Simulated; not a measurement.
# NaWSb3, PBE with spin-orbit coupling: a self-consistent calculation at fixed positions

Program: an electronic-structure code (development build), plane waves with its own PAW datasets. The cell is a known structure type with other elements put in, at an estimated volume. It was generated, and needn't be a real material.

## Input

Lengths are in Å, energies in eV and positions fractional. Keys for the starting density, mixing and convergence are left out.

```yaml
crystal:
  lattice:
    - [4.847025, 0.0, 0.0]
    - [0.0, 4.847025, 0.0]
    - [0.0, 0.0, 4.847025]
  atoms:
    - { symbol: Na, position: [0.0, 0.0, 0.0] }
    - { symbol: W, position: [0.5, 0.5, 0.5] }
    - { symbol: Sb, position: [0.5, 0.5, 0.0] }
    - { symbol: Sb, position: [0.0, 0.5, 0.5] }
    - { symbol: Sb, position: [0.5, 0.0, 0.5] }
kpoints:
  mp_grid: { grid: [4, 4, 4], shift: [0.0, 0.0, 0.0] }
magnetization:
  noncollinear: true
  spin_orbit: true
scf:
  occupations: { method: fermi_dirac }
hamiltonian:
  pseudopotentials: { kind: paw_fr }
  xc: pbe
basis:
  ecutwfc: 420
```

## Result

- Free energy: -31351.4811 eV per cell, -6270.2962 eV per atom (its zero depends on the PAW datasets)
- Energy extrapolated to zero smearing: -31351.4166 eV per cell
- Valence electrons: 68
- k-points at the start of the run: 10
- Spin: spinor wavefunctions, with every site's spin moment under 0.01 μB

Electrons near each atom are the smooth valence density's integral over a sphere (radii in Å: Na 1.40, W 1.40, Sb 1.40). The spheres may overlap, only waves up to 11 Å⁻¹ are summed, and the values aren't ionic charges.

| Atom | Electrons |
|---|---|
| Na 1 | 8.26 |
| W 2 | 13.48 |
| Sb 3 | 13.48 |
| Sb 4 | 13.48 |
| Sb 5 | 13.48 |

Long-wave Fourier components of the smooth valence density, as its integral over the cell times exp(-iG·r), in electrons:

| h k l | d, Å | Re | Im |
|---|---|---|---|
| 0 0 1 | 4.847 | -15.1 | 0.00 |
| 0 1 0 | 4.847 | -15.1 | 0.00 |
| 1 0 0 | 4.847 | -15.1 | 0.00 |
| 0 1 1 | 3.427 | 5.68 | 0.00 |
| 0 1 -1 | 3.427 | 5.68 | 0.00 |
| 1 0 1 | 3.427 | 5.68 | 0.00 |
| 1 0 -1 | 3.427 | 5.68 | 0.00 |
| 1 1 0 | 3.427 | 5.68 | 0.00 |
| 1 -1 0 | 3.427 | 5.68 | 0.00 |
| 1 1 1 | 2.798 | 24.6 | 0.00 |
| 1 1 -1 | 2.798 | 24.6 | 0.00 |
| 1 -1 1 | 2.798 | 24.6 | 0.00 |
| 1 -1 -1 | 2.798 | 24.6 | 0.00 |
| 0 0 2 | 2.424 | 33.3 | 0.00 |

This state isn't known to be the ground state.
